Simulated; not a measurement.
# RbCu2, a composed functional: a self-consistent calculation at fixed positions

Program: an electronic-structure code (development build), plane waves with its own PAW datasets. The cell is a known structure type with other elements put in, at an estimated volume. It was generated, and needn't be a real material.

## Input

Lengths are in Å, energies in eV and positions fractional. Keys for the starting density, mixing and convergence are left out.

```yaml
crystal:
  lattice:
    - [0.0, 3.842139, 0.0]
    - [3.842139, 0.0, 0.0]
    - [1.92107, 1.92107, -4.404245]
  atoms:
    - { symbol: Rb, position: [0.0, 0.0, 0.0] }
    - { symbol: Cu, position: [0.333, 0.333, 0.334], spin: 1.0 }
    - { symbol: Cu, position: [0.667, 0.667, 0.666], spin: 1.0 }
kpoints:
  mp_grid: { grid: [3, 3, 2], shift: [0, 0, 0] }
magnetization:
  spin_polarized: true
scf:
  occupations: { method: fermi_dirac, width: 0.0133 }
hamiltonian:
  pseudopotentials: { kind: paw }
  xc:
    exchange: pbe
    correlation: pbe
    exx: { coeff: 0.197, omega: 0.182 }
basis:
  ecutwfc: 420
```

## Result

The hybrid ran on the mesh above. Its free energy and density were then corrected to a 5×5×4 mesh, by adding the change that a PBE run showed between the two meshes.

- Free energy: -16515.1851 eV per cell, -5505.0617 eV per atom (its zero depends on the PAW datasets)
- Valence electrons: 47
- k-points at the start of the run: 8
- Spin: collinear, with every site's spin moment under 0.01 μB

Electrons near each atom are the smooth valence density's integral over a sphere (radii in Å: Rb 1.40, Cu 1.40). The spheres may overlap, only waves up to 11 Å⁻¹ are summed, and the values aren't ionic charges.

| Atom | Electrons |
|---|---|
| Rb 1 | 7.60 |
| Cu 2 | 18.21 |
| Cu 3 | 18.21 |

Long-wave Fourier components of the smooth valence density, as its integral over the cell times exp(-iG·r), in electrons:

| h k l | d, Å | Re | Im |
|---|---|---|---|
| 0 0 1 | 4.404 | -10.8 | 0.00 |
| 0 1 0 | 3.522 | -10.6 | 0.00 |
| 0 1 1 | 3.522 | -10.6 | 0.00 |
| 1 0 0 | 3.522 | -10.6 | 0.00 |
| 1 0 1 | 3.522 | -10.6 | 0.00 |
| 1 1 1 | 2.717 | 31.5 | 0.00 |
| 1 -1 0 | 2.717 | 31.5 | 0.00 |
| 0 1 -1 | 2.333 | 28.3 | 0.00 |
| 1 0 -1 | 2.333 | 28.3 | 0.00 |
| 0 1 2 | 2.333 | 28.3 | 0.00 |
| 1 0 2 | 2.333 | 28.3 | 0.00 |
| 1 1 0 | 2.312 | -10.0 | 0.00 |
| 1 -1 1 | 2.312 | -10.0 | 0.00 |
| 1 -1 -1 | 2.312 | -10.0 | 0.00 |

This state isn't known to be the ground state.
